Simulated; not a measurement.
# MoO3Y, r2SCAN +U with spin-orbit coupling: a self-consistent calculation at fixed positions

Program: an electronic-structure code (development build), plane waves with its own PAW datasets. The cell is a known structure type with other elements put in, at an estimated volume. It was generated, and needn't be a real material.

## Input

Lengths are in Å, energies in eV and positions fractional. Keys for the starting density, mixing and convergence are left out.

```yaml
crystal:
  lattice:
    - [4.25910258, 0.0, 0.0]
    - [0.0, 4.25910258, 0.0]
    - [0.0, 0.0, 4.25910258]
  atoms:
    - { symbol: Mo, position: [0.0, 0.0, 0.0] }
    - { symbol: O, position: [0.5, 0.0, 0.0] }
    - { symbol: O, position: [0.0, 0.5, 0.0] }
    - { symbol: O, position: [0.0, 0.0, 0.5] }
    - { symbol: "Y", position: [0.5, 0.5, 0.5] }
kpoints:
  mp_grid: { grid: [4, 4, 4], shift: [0.0, 0.0, 0.0] }
magnetization:
  noncollinear: true
  spin_orbit: true
scf:
  occupations: { method: gaussian, width: 0.0249 }
hamiltonian:
  pseudopotentials: { kind: paw_fr }
  xc: r2scan
  hubbard:
    projectors: all-electron-ortho-atomic
    sites: [{ species: Mo, l: d, u_eff: 1.97 }]
basis:
  ecutwfc: 500
```

## Result

- Free energy: -10522.1404 eV per cell, -2104.4281 eV per atom (its zero depends on the PAW datasets)
- Energy extrapolated to zero smearing: -10522.1390 eV per cell
- Valence electrons: 43
- k-points at the start of the run: 10
- Spin: spinor wavefunctions, with every site's spin moment under 0.01 μB

Electrons near each atom are the smooth valence density's integral over a sphere (radii in Å: Mo 1.40, O 0.95, Y 1.40). The spheres may overlap, only waves up to 11 Å⁻¹ are summed, and the values aren't ionic charges.

| Atom | Electrons |
|---|---|
| Mo 1 | 12.62 |
| O 2 | 5.63 |
| O 3 | 5.63 |
| O 4 | 5.63 |
| Y 5 | 8.43 |

Eigenvalues of the Hubbard occupation matrices (spin and orbital together):

- Mo 1 4d: 0.27 0.27 0.27 0.27 0.46 0.46 0.63 0.63 0.63 0.63

Long-wave Fourier components of the smooth valence density, as its integral over the cell times exp(-iG·r), in electrons:

| h k l | d, Å | Re | Im |
|---|---|---|---|
| 0 0 1 | 4.259 | 8.35 | 0.00 |
| 0 1 0 | 4.259 | 8.35 | 0.00 |
| 1 0 0 | 4.259 | 8.35 | 0.00 |
| 0 1 1 | 3.012 | 8.25 | 0.00 |
| 0 1 -1 | 3.012 | 8.25 | 0.00 |
| 1 0 1 | 3.012 | 8.25 | 0.00 |
| 1 0 -1 | 3.012 | 8.25 | 0.00 |
| 1 1 0 | 3.012 | 8.25 | 0.00 |
| 1 -1 0 | 3.012 | 8.25 | 0.00 |
| 1 1 1 | 2.459 | -9.50 | 0.00 |
| 1 1 -1 | 2.459 | -9.50 | 0.00 |
| 1 -1 1 | 2.459 | -9.50 | 0.00 |
| 1 -1 -1 | 2.459 | -9.50 | 0.00 |
| 0 0 2 | 2.130 | 17.8 | 0.00 |

A later search on this cell and these settings reached a state 292 meV per atom lower, so the state above isn't the ground state.
